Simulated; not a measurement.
# Ga2Si2O7, r2SCAN: a self-consistent calculation at fixed positions

Program: an electronic-structure code (development build), plane waves with its own PAW datasets. The cell is a known structure type with other elements put in, then strained and with its atoms displaced. It was generated, and needn't be a real material.

## Input

Lengths are in Å, energies in eV and positions fractional. Keys for the starting density, mixing and convergence are left out.

```yaml
crystal:
  lattice:
    - [3.231186, 4.097551, 0.09946]
    - [3.09314, -3.99124, 0.000604]
    - [0.936772, -0.035796, -4.320837]
  atoms:
    - { symbol: Ga, position: [0.326796, 0.693319, 0.058379] }
    - { symbol: Ga, position: [0.71285, 0.328203, 0.968316] }
    - { symbol: Si, position: [0.214911, 0.178092, 0.56646] }
    - { symbol: Si, position: [0.794572, 0.795441, 0.402927] }
    - { symbol: O, position: [0.991237, 0.010342, 0.492399] }
    - { symbol: O, position: [0.351574, 0.385245, 0.25789] }
    - { symbol: O, position: [0.56369, 0.554153, 0.743132] }
    - { symbol: O, position: [0.404799, 0.047689, 0.761549] }
    - { symbol: O, position: [0.902889, 0.593654, 0.208785] }
    - { symbol: O, position: [0.615921, 0.969758, 0.219095] }
    - { symbol: O, position: [0.074936, 0.373322, 0.767945] }
kpoints:
  mp_grid: { grid: [4, 4, 4], shift: [0.0, 0.0, 0.0] }
magnetization:
  spin_polarized: false
scf:
  occupations: { method: fermi_dirac, width: 0.0218 }
  lower_state_search: "off"
hamiltonian:
  pseudopotentials: { kind: paw }
  xc: r2scan
basis:
  ecutwfc: 500
```

## Result

- Free energy: -12843.2917 eV per cell, -1167.5720 eV per atom (its zero depends on the PAW datasets)
- Energy extrapolated to zero smearing: -12843.2917 eV per cell
- Valence electrons: 76
- k-points at the start of the run: 36
- Spin: not polarised

Electrons near each atom are the smooth valence density's integral over a sphere (radii in Å: Ga 1.40, Si 1.40, O 0.95). The spheres may overlap, only waves up to 11 Å⁻¹ are summed, and the values aren't ionic charges.

| Atom | Electrons |
|---|---|
| Ga 1 | 12.78 |
| Ga 2 | 12.97 |
| Si 3 | 9.04 |
| Si 4 | 7.66 |
| O 5 | 6.39 |
| O 6 | 6.05 |
| O 7 | 5.84 |
| O 8 | 5.92 |
| O 9 | 5.92 |
| O 10 | 5.92 |
| O 11 | 5.87 |

Long-wave Fourier components of the smooth valence density, as its integral over the cell times exp(-iG·r), in electrons:

| h k l | d, Å | Re | Im |
|---|---|---|---|
| 1 0 0 | 5.012 | -8.54 | 0.10 |
| 0 1 0 | 4.831 | -9.01 | -3.01 |
| 0 0 1 | 4.334 | 14.2 | -1.87 |
| 1 -1 0 | 4.042 | -5.38 | 2.13 |
| 1 0 1 | 3.542 | -9.56 | 1.39 |
| 0 1 1 | 3.534 | -3.39 | 0.62 |
| 1 1 0 | 3.099 | 6.30 | -2.72 |
| 1 0 -1 | 3.066 | -11.3 | 2.63 |
| 1 -1 -1 | 2.991 | -23.5 | -0.72 |
| 0 1 -1 | 2.987 | -20.6 | 1.18 |
| 1 -1 1 | 2.922 | -16.0 | 0.37 |
| 1 1 1 | 2.795 | 22.6 | -1.32 |
| 2 -1 0 | 2.506 | 15.1 | -3.81 |
| 2 0 0 | 2.506 | -1.47 | 4.75 |

This state isn't known to be the ground state.
